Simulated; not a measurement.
# SrN2CTi4Sn2, a composed functional +U: a self-consistent calculation at fixed positions

Program: an electronic-structure code (development build), plane waves with its own PAW datasets. The cell is a stack of two films. It was generated, and needn't be a real material.

## Input

Lengths are in Å, energies in eV and positions fractional. Keys for the starting density, mixing and convergence are left out.

```yaml
crystal:
  lattice:
    - [4.264145, 0.007497, 0.006394]
    - [0.009744, 5.568668, 0.014623]
    - [0.012045, 0.0212, 7.884941]
  atoms:
    - { symbol: Sr, position: [0.59867, 0.949684, 0.170348] }
    - { symbol: "N", position: [0.094075, 0.239525, 0.115881] }
    - { symbol: "N", position: [0.09077, 0.647571, 0.229131] }
    - { symbol: C, position: [0.10403, 0.449968, 0.169047] }
    - { symbol: Ti, position: [0.802182, 0.608096, 0.854497] }
    - { symbol: Ti, position: [0.315889, 0.100434, 0.673685] }
    - { symbol: Sn, position: [0.814703, 0.108974, 0.865679] }
    - { symbol: Sn, position: [0.313718, 0.603983, 0.673728] }
    - { symbol: Ti, position: [0.815031, 0.859064, 0.497779] }
    - { symbol: Ti, position: [0.814323, 0.347823, 0.492181] }
kpoints:
  mp_grid: { grid: [4, 3, 3], shift: [0.5, 0.0, 0.0] }
magnetization:
  spin_polarized: false
scf:
  occupations: { method: fermi_dirac }
  lower_state_search: "off"
hamiltonian:
  pseudopotentials: { kind: paw }
  xc: { exchange: rpbe, correlation: vwn5 }
  hubbard:
    projectors: all-electron-ortho-atomic
    sites: [{ species: Ti, l: d, u: 4.15, j: 0.56 }]
basis:
  ecutwfc: 420
```

## Result

- Free energy: -26908.4511 eV per cell, -2690.8451 eV per atom (its zero depends on the PAW datasets)
- Energy extrapolated to zero smearing: -26908.3495 eV per cell
- Valence electrons: 100
- k-points at the start of the run: 18
- Spin: not polarised

Electrons near each atom are the smooth valence density's integral over a sphere (radii in Å: Sr 1.40, N 1.02, C 1.06, Ti 1.40, Sn 1.40). The spheres may overlap, only waves up to 11 Å⁻¹ are summed, and the values aren't ionic charges.

| Atom | Electrons |
|---|---|
| Sr 1 | 8.21 |
| N 2 | 5.31 |
| N 3 | 5.39 |
| C 4 | 5.34 |
| Ti 5 | 10.93 |
| Ti 6 | 11.00 |
| Sn 7 | 12.69 |
| Sn 8 | 12.75 |
| Ti 9 | 10.88 |
| Ti 10 | 10.77 |

Eigenvalues of the Hubbard occupation matrices (for one spin):

- Ti 5 3d: 0.10 0.15 0.16 0.50 0.58
- Ti 6 3d: 0.10 0.14 0.22 0.41 0.59
- Ti 9 3d: 0.09 0.12 0.16 0.43 0.69
- Ti 10 3d: 0.09 0.11 0.13 0.47 0.63

Long-wave Fourier components of the smooth valence density, as its integral over the cell times exp(-iG·r), in electrons:

| h k l | d, Å | Re | Im |
|---|---|---|---|
| 0 0 1 | 7.885 | -7.74 | 20.2 |
| 0 1 0 | 5.569 | 2.57 | 0.07 |
| 0 1 1 | 4.560 | 3.47 | -4.38 |
| 0 1 -1 | 4.537 | 1.85 | -2.09 |
| 1 0 0 | 4.264 | 10.6 | 14.3 |
| 0 0 2 | 3.942 | -4.96 | -8.56 |
| 1 0 1 | 3.756 | 2.59 | -2.99 |
| 1 0 -1 | 3.746 | 2.54 | 6.52 |
| 1 1 0 | 3.391 | -6.72 | 3.86 |
| 1 -1 0 | 3.380 | -6.11 | 10.9 |
| 0 1 2 | 3.226 | 2.25 | -5.83 |
| 0 1 -2 | 3.210 | 2.93 | -4.66 |
| 1 1 1 | 3.122 | -1.36 | 7.64 |
| 1 1 -1 | 3.109 | -7.64 | -9.55 |

This state isn't known to be the ground state.
